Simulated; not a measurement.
# O8H4P2Cs2, PBE: a self-consistent calculation at fixed positions

Program: an electronic-structure code (development build), plane waves with its own PAW datasets. The cell is a slab in vacuum. It was generated, and needn't be a real material.

## Input

Lengths are in Å, energies in eV and positions fractional. Keys for the starting density, mixing and convergence are left out.

```yaml
crystal:
  lattice:
    - [7.912284, 0.0, 0.0]
    - [-1.565256, -4.781862, 0.0]
    - [0.0, 0.0, 19.89314896]
  atoms:
    - { symbol: O, position: [0.312587, 0.850255, 0.37223919] }
    - { symbol: O, position: [0.674797, 0.126781, 0.5372555] }
    - { symbol: H, position: [0.346053, 0.185824, 0.36948627] }
    - { symbol: H, position: [0.641763, 0.787448, 0.54111658] }
    - { symbol: P, position: [0.221473, 0.510564, 0.37032686] }
    - { symbol: P, position: [0.752865, 0.466429, 0.54077618] }
    - { symbol: O, position: [0.383748, 0.359225, 0.36803028] }
    - { symbol: O, position: [0.608182, 0.596899, 0.54069889] }
    - { symbol: H, position: [0.010041, 0.470692, 0.61993758] }
    - { symbol: H, position: [0.980197, 0.483773, 0.45498072] }
    - { symbol: O, position: [0.133435, 0.410713, 0.63196972] }
    - { symbol: O, position: [0.877057, 0.596315, 0.46968552] }
    - { symbol: O, position: [0.880737, 0.605331, 0.60693552] }
    - { symbol: O, position: [0.129696, 0.426413, 0.43938182] }
    - { symbol: Cs, position: [0.267879, 0.033206, 0.53936107] }
    - { symbol: Cs, position: [0.728382, 0.95611, 0.36939262] }
kpoints:
  mp_grid: { grid: [3, 4, 1], shift: [0.0, 0.5, 0.0] }
magnetization:
  spin_polarized: false
scf:
  occupations: { method: fermi_dirac }
hamiltonian:
  pseudopotentials: { kind: paw }
  xc: pbe
basis:
  ecutwfc: 420
```

## Result

- Free energy: -17456.0134 eV per cell, -1091.0008 eV per atom (its zero depends on the PAW datasets)
- Energy extrapolated to zero smearing: -17455.8231 eV per cell
- Valence electrons: 80
- k-points at the start of the run: 6
- Spin: not polarised

Electrons near each atom are the smooth valence density's integral over a sphere (radii in Å: O 0.95, H 0.66, P 1.39, Cs 1.40). The spheres may overlap, only waves up to 11 Å⁻¹ are summed, and the values aren't ionic charges.

| Atom | Electrons |
|---|---|
| O 1 | 5.71 |
| O 2 | 5.74 |
| H 3 | 1.50 |
| H 4 | 1.20 |
| P 5 | 7.12 |
| P 6 | 8.19 |
| O 7 | 6.05 |
| O 8 | 6.16 |
| H 9 | 0.79 |
| H 10 | 0.76 |
| O 11 | 5.43 |
| O 12 | 5.78 |
| O 13 | 5.67 |
| O 14 | 5.85 |
| Cs 15 | 6.68 |
| Cs 16 | 6.67 |

Long-wave Fourier components of the smooth valence density, as its integral over the cell times exp(-iG·r), in electrons:

| h k l | d, Å | Re | Im |
|---|---|---|---|
| 0 0 1 | 19.893 | -65.6 | -7.41 |
| 0 0 2 | 9.947 | 31.8 | 7.24 |
| 1 0 0 | 7.520 | 2.33 | -1.14 |
| 1 0 1 | 7.034 | -8.71 | 5.21 |
| 1 0 -1 | 7.034 | 4.55 | -8.56 |
| 0 0 3 | 6.631 | 0.72 | 1.14 |
| 1 0 2 | 5.998 | 12.0 | 0.76 |
| 1 0 -2 | 5.998 | -9.44 | 15.2 |
| 1 0 3 | 4.973 | -10.7 | -13.7 |
| 1 0 -3 | 4.973 | 11.1 | -12.3 |
| 0 0 4 | 4.973 | -15.7 | -11.4 |
| 0 1 0 | 4.782 | -15.2 | 0.26 |
| 1 -1 0 | 4.761 | -4.86 | -0.91 |
| 0 1 1 | 4.649 | 13.8 | -5.23 |

This state isn't known to be the ground state.
